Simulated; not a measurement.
# Ge8Li4Ca4, a composed functional: a self-consistent calculation at fixed positions

Program: an electronic-structure code (development build), plane waves with its own PAW datasets. The cell is a known structure type with other elements put in, at an estimated volume, with no exact symmetry. It was generated, and needn't be a real material.

## Input

Lengths are in Å, energies in eV and positions fractional. Keys for the starting density, mixing and convergence are left out.

```yaml
crystal:
  lattice:
    - [7.84278291, 0.14915276, 0.14623873]
    - [0.07263518, 3.92928684, 0.04389051]
    - [0.19516599, 0.1202805, 10.74784373]
  atoms:
    - { symbol: Ge, position: [0.645985, 0.308811, 0.676964] }
    - { symbol: Ge, position: [0.864422, 0.756188, 0.149147] }
    - { symbol: Ge, position: [0.129273, 0.217771, 0.845279] }
    - { symbol: Ge, position: [0.346046, 0.77347, 0.324275] }
    - { symbol: Li, position: [0.988435, 0.207197, 0.614991] }
    - { symbol: Li, position: [0.495607, 0.735034, 0.104229] }
    - { symbol: Li, position: [0.523432, 0.234671, 0.866125] }
    - { symbol: Li, position: [0.995814, 0.735315, 0.368039] }
    - { symbol: Ge, position: [0.239722, 0.273925, 0.432725] }
    - { symbol: Ge, position: [0.261422, 0.653561, 0.931223] }
    - { symbol: Ge, position: [0.74261, 0.231207, 0.052094] }
    - { symbol: Ge, position: [0.760632, 0.752227, 0.569129] }
    - { symbol: Ca, position: [0.097176, 0.266756, 0.136379] }
    - { symbol: Ca, position: [0.378859, 0.769724, 0.617044] }
    - { symbol: Ca, position: [0.642791, 0.206565, 0.343537] }
    - { symbol: Ca, position: [0.866768, 0.748059, 0.853851] }
kpoints:
  mp_grid: { grid: [3, 5, 2], shift: [0.0, 0.5, 0.5] }
magnetization:
  spin_polarized: false
scf:
  occupations: { method: fermi_dirac }
  lower_state_search: "off"
hamiltonian:
  pseudopotentials: { kind: paw }
  xc: { exchange: r2scan, correlation: pbe }
basis:
  ecutwfc: 500
```

## Result

- Free energy: -42533.5346 eV per cell, -2658.3459 eV per atom (its zero depends on the PAW datasets)
- Energy extrapolated to zero smearing: -42533.4687 eV per cell
- Valence electrons: 164
- k-points at the start of the run: 15
- Spin: not polarised

Electrons near each atom are the smooth valence density's integral over a sphere (radii in Å: Ge 1.40, Li 1.40, Ca 1.40). The spheres may overlap, only waves up to 11 Å⁻¹ are summed, and the values aren't ionic charges.

| Atom | Electrons |
|---|---|
| Ge 1 | 13.23 |
| Ge 2 | 13.26 |
| Ge 3 | 13.16 |
| Ge 4 | 13.12 |
| Li 5 | 2.69 |
| Li 6 | 2.67 |
| Li 7 | 2.91 |
| Li 8 | 2.73 |
| Ge 9 | 13.11 |
| Ge 10 | 13.09 |
| Ge 11 | 13.15 |
| Ge 12 | 13.12 |
| Ca 13 | 8.54 |
| Ca 14 | 8.46 |
| Ca 15 | 8.41 |
| Ca 16 | 8.51 |

Long-wave Fourier components of the smooth valence density, as its integral over the cell times exp(-iG·r), in electrons:

| h k l | d, Å | Re | Im |
|---|---|---|---|
| 0 0 1 | 10.741 | 3.84 | 0.82 |
| 1 0 0 | 7.835 | 3.73 | 2.89 |
| 1 0 1 | 6.442 | 17.9 | 1.42 |
| 1 0 -1 | 6.223 | 25.5 | 3.72 |
| 0 0 2 | 5.370 | 5.88 | 0.75 |
| 1 0 2 | 4.506 | 46.8 | -1.63 |
| 1 0 -2 | 4.357 | -42.6 | -1.48 |
| 0 1 0 | 3.926 | -4.09 | -0.62 |
| 2 0 0 | 3.917 | -43.7 | 0.68 |
| 2 0 1 | 3.724 | 17.7 | -1.52 |
| 0 1 1 | 3.713 | 3.39 | -8.82 |
| 0 1 -1 | 3.663 | -9.40 | 2.07 |
| 2 0 -1 | 3.638 | -11.5 | -0.90 |
| 0 0 3 | 3.580 | 2.21 | 2.79 |

This state isn't known to be the ground state.
